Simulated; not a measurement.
# Bi4Fe4O12, PBE +U: a self-consistent calculation at fixed positions

Program: an electronic-structure code (development build), plane waves with its own PAW datasets. The cell matches entry 2102913 of the Crystallography Open Database, at 1.028 times its volume per atom.

## Input

Lengths are in Å, energies in eV and positions fractional. Keys for the starting density, mixing and convergence are left out.

```yaml
crystal:
  lattice:
    - [2.82425782, 1.63058342, 4.68728152]
    - [-2.82425782, 1.63058342, 4.68728152]
    - [0.0, -6.52233367, 9.37456303]
  atoms:
    - { symbol: Bi, position: [0.0, 0.0, 0.0] }
    - { symbol: Bi, position: [0.0, 0.0, 0.5] }
    - { symbol: Bi, position: [0.5, 0.5, 0.25] }
    - { symbol: Bi, position: [0.5, 0.5, 0.75] }
    - { symbol: Fe, position: [0.22125, 0.22125, 0.110625] }
    - { symbol: Fe, position: [0.22125, 0.22125, 0.610625] }
    - { symbol: Fe, position: [0.72125, 0.72125, 0.360625] }
    - { symbol: Fe, position: [0.72125, 0.72125, 0.860625] }
    - { symbol: O, position: [0.40118, 0.52208, 0.46799] }
    - { symbol: O, position: [0.40118, 0.52208, 0.96799] }
    - { symbol: O, position: [0.93598, 0.40118, 0.26104] }
    - { symbol: O, position: [0.93598, 0.40118, 0.76104] }
    - { symbol: O, position: [0.52208, 0.93598, 0.20059] }
    - { symbol: O, position: [0.52208, 0.93598, 0.70059] }
    - { symbol: O, position: [0.43598, 0.02208, 0.45059] }
    - { symbol: O, position: [0.43598, 0.02208, 0.95059] }
    - { symbol: O, position: [0.02208, 0.90118, 0.21799] }
    - { symbol: O, position: [0.02208, 0.90118, 0.71799] }
    - { symbol: O, position: [0.90118, 0.43598, 0.01104] }
    - { symbol: O, position: [0.90118, 0.43598, 0.51104] }
kpoints:
  mp_grid: { grid: [4, 4, 2], shift: [0.5, 0.5, 0.5] }
magnetization:
  spin_polarized: true
scf:
  occupations: { method: fermi_dirac }
hamiltonian:
  pseudopotentials: { kind: paw }
  xc: pbe
  hubbard:
    projectors: all-electron-ortho-atomic
    sites: [{ species: Fe, l: d, u: 6.65, j: 0.95 }]
basis:
  ecutwfc: 420
```

## Result

- Free energy: -74303.0305 eV per cell, -3715.1515 eV per atom (its zero depends on the PAW datasets)
- Energy extrapolated to zero smearing: -74303.0305 eV per cell
- Valence electrons: 196
- k-points at the start of the run: 16 (the crystal's symmetry wasn't imposed)
- Spin: collinear
- Total spin moment of the cell: about 0.0 μB

Electrons near each atom are the smooth valence density's integral over a sphere (radii in Å: Bi 1.40, Fe 1.40, O 0.95). The spheres may overlap, only waves up to 11 Å⁻¹ are summed, and the values aren't ionic charges. The spin moments are the program's own, from other spheres that don't overlap.

| Atom | Electrons | Spin moment, μB |
|---|---|---|
| Bi 1 | 12.61 | 0.00 |
| Bi 2 | 12.61 | 0.00 |
| Bi 3 | 12.61 | 0.00 |
| Bi 4 | 12.61 | 0.00 |
| Fe 5 | 15.64 | 3.87 |
| Fe 6 | 15.64 | 3.87 |
| Fe 7 | 15.64 | -3.87 |
| Fe 8 | 15.64 | -3.87 |
| O 9 | 5.67 | 0.04 |
| O 10 | 5.67 | 0.04 |
| O 11 | 5.67 | 0.04 |
| O 12 | 5.67 | 0.04 |
| O 13 | 5.67 | 0.04 |
| O 14 | 5.67 | 0.04 |
| O 15 | 5.67 | -0.04 |
| O 16 | 5.67 | -0.04 |
| O 17 | 5.67 | -0.04 |
| O 18 | 5.67 | -0.04 |
| O 19 | 5.67 | -0.04 |
| O 20 | 5.67 | -0.04 |

Long-wave Fourier components of the smooth valence density, as its integral over the cell times exp(-iG·r), in electrons:

| h k l | d, Å | Re | Im |
|---|---|---|---|
| 0 1 2 | 4.016 | -20.0 | -31.4 |
| 1 0 2 | 4.016 | -20.0 | -31.4 |
| 1 1 0 | 4.016 | -20.0 | -31.4 |
| 1 2 2 | 2.855 | 53.1 | 16.4 |
| 2 1 2 | 2.855 | 53.1 | 16.4 |
| 1 1 4 | 2.855 | 53.1 | 16.4 |
| 1 -1 0 | 2.824 | 53.1 | 0.00 |
| 0 1 -2 | 2.824 | 53.1 | 0.00 |
| 1 0 -2 | 2.824 | 53.1 | 0.00 |
| 0 2 2 | 2.419 | 16.8 | -13.6 |
| 2 0 2 | 2.419 | -16.8 | 13.6 |
| 1 2 0 | 2.419 | -16.8 | 13.6 |
| 2 1 0 | 2.419 | 16.8 | -13.6 |
| 1 0 4 | 2.419 | 16.8 | -13.6 |

This state isn't known to be the ground state.
